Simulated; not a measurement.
# Ni3Se4, r2SCAN: a self-consistent calculation at fixed positions

Program: an electronic-structure code (development build), plane waves with its own PAW datasets. The cell is strained, with displaced atoms. It was generated, and needn't be a real material.

## Input

Lengths are in Å, energies in eV and positions fractional. Keys for the starting density, mixing and convergence are left out.

```yaml
crystal:
  lattice:
    - [0.010645, 3.658084, -0.027342]
    - [-2.784665, -1.877659, 5.322426]
    - [6.001881, -1.811242, 0.133563]
  atoms:
    - { symbol: Ni, position: [0.021593, 0.004328, 0.005379] }
    - { symbol: Ni, position: [0.943815, 0.243523, 0.745225] }
    - { symbol: Ni, position: [0.026653, 0.725254, 0.255453] }
    - { symbol: Se, position: [0.344101, 0.45812, 0.199096] }
    - { symbol: Se, position: [0.635617, 0.515484, 0.791557] }
    - { symbol: Se, position: [0.307645, 0.952934, 0.715639] }
    - { symbol: Se, position: [0.651511, 0.05961, 0.293858] }
kpoints:
  mp_grid: { grid: [6, 4, 4], shift: [0.5, 0.5, 0.0] }
magnetization:
  spin_polarized: false
scf:
  occupations: { method: fermi_dirac, width: 0.0103 }
  lower_state_search: "off"
hamiltonian:
  pseudopotentials: { kind: paw }
  xc: r2scan
basis:
  ecutwfc: 500
```

## Result

- Free energy: -39450.0971 eV per cell, -5635.7282 eV per atom (its zero depends on the PAW datasets)
- Energy extrapolated to zero smearing: -39450.0961 eV per cell
- Valence electrons: 118
- k-points at the start of the run: 48
- Spin: not polarised

Electrons near each atom are the smooth valence density's integral over a sphere (radii in Å: Ni 1.38, Se 1.40). The spheres may overlap, only waves up to 11 Å⁻¹ are summed, and the values aren't ionic charges.

| Atom | Electrons |
|---|---|
| Ni 1 | 17.87 |
| Ni 2 | 17.92 |
| Ni 3 | 17.75 |
| Se 4 | 15.10 |
| Se 5 | 15.04 |
| Se 6 | 15.17 |
| Se 7 | 15.10 |

Long-wave Fourier components of the smooth valence density, as its integral over the cell times exp(-iG·r), in electrons:

| h k l | d, Å | Re | Im |
|---|---|---|---|
| 0 0 1 | 5.378 | 16.4 | -0.11 |
| 0 1 0 | 5.363 | 13.4 | -3.93 |
| 0 1 -1 | 5.102 | -16.4 | -3.28 |
| 1 -1 0 | 3.457 | 5.66 | -4.75 |
| 1 0 -1 | 3.429 | 17.4 | -3.14 |
| 1 -1 -1 | 3.179 | 20.5 | -2.79 |
| 0 1 1 | 3.158 | 19.3 | 1.52 |
| 1 0 0 | 3.152 | 16.5 | -1.63 |
| 0 1 -2 | 2.998 | 15.4 | 0.94 |
| 0 2 -1 | 2.991 | 24.9 | -0.15 |
| 1 -2 0 | 2.710 | -46.3 | -0.64 |
| 1 -1 1 | 2.697 | 22.5 | 0.82 |
| 0 0 2 | 2.689 | -47.3 | -0.71 |
| 1 0 -2 | 2.686 | 23.2 | -0.11 |

This state isn't known to be the ground state.
